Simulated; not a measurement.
# Li2S2H2Au6O2Fe, PBE: a self-consistent calculation at fixed positions

Program: an electronic-structure code (development build), plane waves with its own PAW datasets. The cell is a stack of two films. It was generated, and needn't be a real material.

## Input

Lengths are in Å, energies in eV and positions fractional. Keys for the starting density, mixing and convergence are left out.

```yaml
crystal:
  lattice:
    - [3.670548, 0.050876, 0.04212]
    - [0.08866, 6.631769, 0.038253]
    - [0.114171, 0.0595, 10.420183]
  atoms:
    - { symbol: Li, position: [0.20782, 0.874152, 0.171884] }
    - { symbol: Li, position: [0.2217, 0.370399, 0.171045] }
    - { symbol: S, position: [0.712596, 0.625051, 0.161863] }
    - { symbol: S, position: [0.191542, 0.126913, 0.362751] }
    - { symbol: H, position: [0.842297, 0.129392, 0.353946] }
    - { symbol: H, position: [0.703389, 0.628477, 0.029149] }
    - { symbol: Au, position: [0.566926, 0.259213, 0.689001] }
    - { symbol: Au, position: [0.565048, 0.840367, 0.921663] }
    - { symbol: Au, position: [0.570841, 0.842988, 0.459762] }
    - { symbol: O, position: [0.056105, 0.143746, 0.49582] }
    - { symbol: O, position: [0.076341, 0.145516, 0.890269] }
    - { symbol: Au, position: [0.062971, 0.879201, 0.690255] }
    - { symbol: Au, position: [0.067678, 0.528766, 0.552364] }
    - { symbol: Au, position: [0.071941, 0.538809, 0.831432] }
    - { symbol: Fe, position: [0.562472, 0.652623, 0.688762] }
kpoints:
  mp_grid: { grid: [5, 3, 2], shift: [0.0, 0.0, 0.0] }
magnetization:
  spin_polarized: false
scf:
  occupations: { method: fermi_dirac }
  lower_state_search: "off"
hamiltonian:
  pseudopotentials: { kind: paw }
  xc: pbe
basis:
  ecutwfc: 420
```

## Result

- Free energy: -86746.3693 eV per cell, -5783.0913 eV per atom (its zero depends on the PAW datasets)
- Energy extrapolated to zero smearing: -86746.1818 eV per cell
- Valence electrons: 162
- k-points at the start of the run: 16
- Spin: not polarised

Electrons near each atom are the smooth valence density's integral over a sphere (radii in Å: Li 1.40, S 1.32, H 0.66, Au 1.40, O 0.95, Fe 1.40). The spheres may overlap, only waves up to 11 Å⁻¹ are summed, and the values aren't ionic charges.

| Atom | Electrons |
|---|---|
| Li 1 | 2.63 |
| Li 2 | 2.56 |
| S 3 | 5.50 |
| S 4 | 6.87 |
| H 5 | 0.83 |
| H 6 | 0.77 |
| Au 7 | 17.65 |
| Au 8 | 17.72 |
| Au 9 | 17.76 |
| O 10 | 5.92 |
| O 11 | 5.28 |
| Au 12 | 17.95 |
| Au 13 | 17.88 |
| Au 14 | 17.88 |
| Fe 15 | 16.31 |

Long-wave Fourier components of the smooth valence density, as its integral over the cell times exp(-iG·r), in electrons:

| h k l | d, Å | Re | Im |
|---|---|---|---|
| 0 0 1 | 10.418 | -28.1 | 62.7 |
| 0 1 0 | 6.630 | -5.02 | 33.7 |
| 0 1 1 | 5.621 | -11.0 | -11.0 |
| 0 1 -1 | 5.565 | 10.9 | 13.9 |
| 0 0 2 | 5.209 | -4.46 | -4.20 |
| 0 1 2 | 4.118 | 6.76 | 22.9 |
| 0 1 -2 | 4.074 | 12.7 | -6.94 |
| 1 0 0 | 3.669 | -1.29 | -1.51 |
| 1 0 1 | 3.485 | -2.61 | 3.90 |
| 0 0 3 | 3.473 | -3.74 | 0.46 |
| 1 0 -1 | 3.437 | -2.66 | -0.82 |
| 0 2 0 | 3.315 | -6.22 | 2.89 |
| 1 1 0 | 3.248 | -20.8 | -8.85 |
| 1 -1 0 | 3.174 | -3.35 | 15.3 |

This state isn't known to be the ground state.
